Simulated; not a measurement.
# W2Fe2O8, PBE +U: a self-consistent calculation at fixed positions

Program: an electronic-structure code (development build), plane waves with its own PAW datasets. The cell matches entry 1567215 of the Crystallography Open Database, at 1.004 times its volume per atom.

## Input

Lengths are in Å, energies in eV and positions fractional. Keys for the starting density, mixing and convergence are left out.

```yaml
crystal:
  lattice:
    - [4.74231503, 0.0, 0.0]
    - [0.0, 5.74997047, 0.0]
    - [-0.00699044, 0.0, 4.99944919]
  atoms:
    - { symbol: W, position: [0.0, 0.16416, 0.25] }
    - { symbol: W, position: [0.0, 0.83584, 0.75] }
    - { symbol: Fe, position: [0.5, 0.32319, 0.75] }
    - { symbol: Fe, position: [0.5, 0.67681, 0.25] }
    - { symbol: O, position: [0.2167, 0.39683, 0.5833] }
    - { symbol: O, position: [0.7833, 0.39683, 0.9167] }
    - { symbol: O, position: [0.7833, 0.60317, 0.4167] }
    - { symbol: O, position: [0.2167, 0.60317, 0.0833] }
    - { symbol: O, position: [0.2583, 0.22504, 0.09] }
    - { symbol: O, position: [0.7417, 0.22504, 0.41] }
    - { symbol: O, position: [0.7417, 0.77496, 0.91] }
    - { symbol: O, position: [0.2583, 0.77496, 0.59] }
  symmetry: { detect: false, time_reversal: true }
kpoints:
  mp_grid: { grid: [4, 3, 4], shift: [0.0, 0.5, 0.0] }
magnetization:
  spin_polarized: true
scf:
  occupations: { method: fermi_dirac }
  lower_state_search: "off"
hamiltonian:
  pseudopotentials: { kind: paw }
  xc: pbe
  hubbard:
    projectors: all-electron-ortho-atomic
    sites:
      - { species: Fe, l: d, u_eff: 4.29 }
      - { species: W, l: d, u_eff: 2.32 }
basis:
  ecutwfc: 420
```

## Result

- Free energy: -34232.7164 eV per cell, -2852.7264 eV per atom (its zero depends on the PAW datasets)
- Energy extrapolated to zero smearing: -34232.6640 eV per cell
- Valence electrons: 108
- k-points at the start of the run: 26
- Spin: collinear
- Total spin moment of the cell: about 4.4 μB

Electrons near each atom are the smooth valence density's integral over a sphere (radii in Å: W 1.40, Fe 1.40, O 0.95). The spheres may overlap, only waves up to 11 Å⁻¹ are summed, and the values aren't ionic charges. The spin moments are the program's own, from other spheres that don't overlap.

| Atom | Electrons | Spin moment, μB |
|---|---|---|
| W 1 | 15.32 | -0.07 |
| W 2 | 15.32 | -0.07 |
| Fe 3 | 17.21 | 2.20 |
| Fe 4 | 17.21 | 2.20 |
| O 5 | 5.71 | -0.04 |
| O 6 | 5.71 | -0.04 |
| O 7 | 5.71 | -0.04 |
| O 8 | 5.71 | -0.04 |
| O 9 | 6.25 | -0.02 |
| O 10 | 6.25 | -0.02 |
| O 11 | 6.25 | -0.02 |
| O 12 | 6.25 | -0.02 |

Long-wave Fourier components of the smooth valence density, as the integral over the cell of the density times exp(-iG·r), in electrons:

| h k l | d, Å | Re | Im |
|---|---|---|---|
| 0 1 0 | 5.750 | -15.4 | 0.00 |
| 1 0 0 | 4.742 | -3.11 | 0.00 |
| 0 1 1 | 3.773 | 2.76 | 0.00 |
| 0 1 -1 | 3.773 | -2.76 | 0.00 |
| 1 1 0 | 3.659 | 16.5 | 0.00 |
| 1 -1 0 | 3.659 | 16.5 | 0.00 |
| 1 1 -1 | 2.954 | 24.9 | 0.00 |
| 1 -1 -1 | 2.954 | -24.9 | 0.00 |
| 1 1 1 | 2.951 | -36.2 | 0.00 |
| 1 -1 1 | 2.951 | 36.2 | 0.00 |
| 0 2 0 | 2.875 | -31.7 | 0.00 |
| 0 0 2 | 2.500 | -17.4 | 0.00 |
| 0 2 1 | 2.492 | -36.3 | 0.00 |
| 0 2 -1 | 2.492 | 36.3 | 0.00 |

This state isn't known to be the ground state.
